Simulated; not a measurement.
# AuMn, PBE with spin-orbit coupling: a self-consistent calculation at fixed positions

Program: an electronic-structure code (development build), plane waves with its own PAW datasets. The cell is a known structure type with other elements put in, at an estimated volume. It was generated, and needn't be a real material.

## Input

Lengths are in Å, energies in eV and positions fractional. Keys for the starting density, mixing and convergence are left out.

```yaml
crystal:
  lattice:
    - [3.11929162, 0.0, 0.0]
    - [0.0, 3.11929162, 0.0]
    - [0.0, 0.0, 3.11929162]
  atoms:
    - { symbol: Au, position: [0.5, 0.5, 0.5] }
    - { symbol: Mn, position: [0.0, 0.0, 0.0], spin: 4.5, spin_axis: [-0.11108, 0.90313, 0.41474] }
kpoints:
  mp_grid: { grid: [6, 6, 6], shift: [0.5, 0.5, 0.5] }
magnetization:
  noncollinear: true
  spin_orbit: true
scf:
  occupations: { method: cold, width: 0.0103 }
hamiltonian:
  pseudopotentials: { kind: paw_fr }
  xc: pbe
basis:
  ecutwfc: 420
```

## Result

- Free energy: -17085.7473 eV per cell, -8542.8737 eV per atom (its zero depends on the PAW datasets)
- Energy extrapolated to zero smearing: -17085.7473 eV per cell
- Valence electrons: 34
- k-points at the start of the run: 108
- Spin: spinor wavefunctions
- Total spin moment of the cell: about (-0.1, 2.9, 2.6) μB

Electrons near each atom are the smooth valence density's integral over a sphere (radii in Å: Au 1.40, Mn 1.40). The spheres may overlap, only waves up to 11 Å⁻¹ are summed, and the values aren't ionic charges. The spin moments are the program's own, under a smooth weight round each atom that overlaps its neighbours', so an atom can show some of a neighbour's spin and they needn't add up to the total.

| Atom | Electrons | Spin moment (x, y, z), μB |
|---|---|---|
| Au 1 | 18.03 | 0.00, 0.11, 0.10 |
| Mn 2 | 14.35 | -0.06, 2.60, 2.34 |

Long-wave Fourier components of the smooth valence density, as its integral over the cell times exp(-iG·r), in electrons:

| h k l | d, Å | Re | Im |
|---|---|---|---|
| 0 0 1 | 3.119 | -1.49 | 0.00 |
| 0 1 0 | 3.119 | -1.49 | 0.00 |
| 1 0 0 | 3.119 | -1.49 | 0.00 |
| 0 1 1 | 2.206 | 16.4 | 0.00 |
| 0 1 -1 | 2.206 | 16.4 | 0.00 |
| 1 0 1 | 2.206 | 16.4 | 0.00 |
| 1 0 -1 | 2.206 | 16.4 | 0.00 |
| 1 1 0 | 2.206 | 16.4 | 0.00 |
| 1 -1 0 | 2.206 | 16.4 | 0.00 |
| 1 1 1 | 1.801 | 0.98 | 0.00 |
| 1 1 -1 | 1.801 | 0.98 | 0.00 |
| 1 -1 1 | 1.801 | 0.98 | 0.00 |
| 1 -1 -1 | 1.801 | 0.98 | 0.00 |
| 0 0 2 | 1.560 | 9.74 | 0.00 |

This state isn't known to be the ground state.
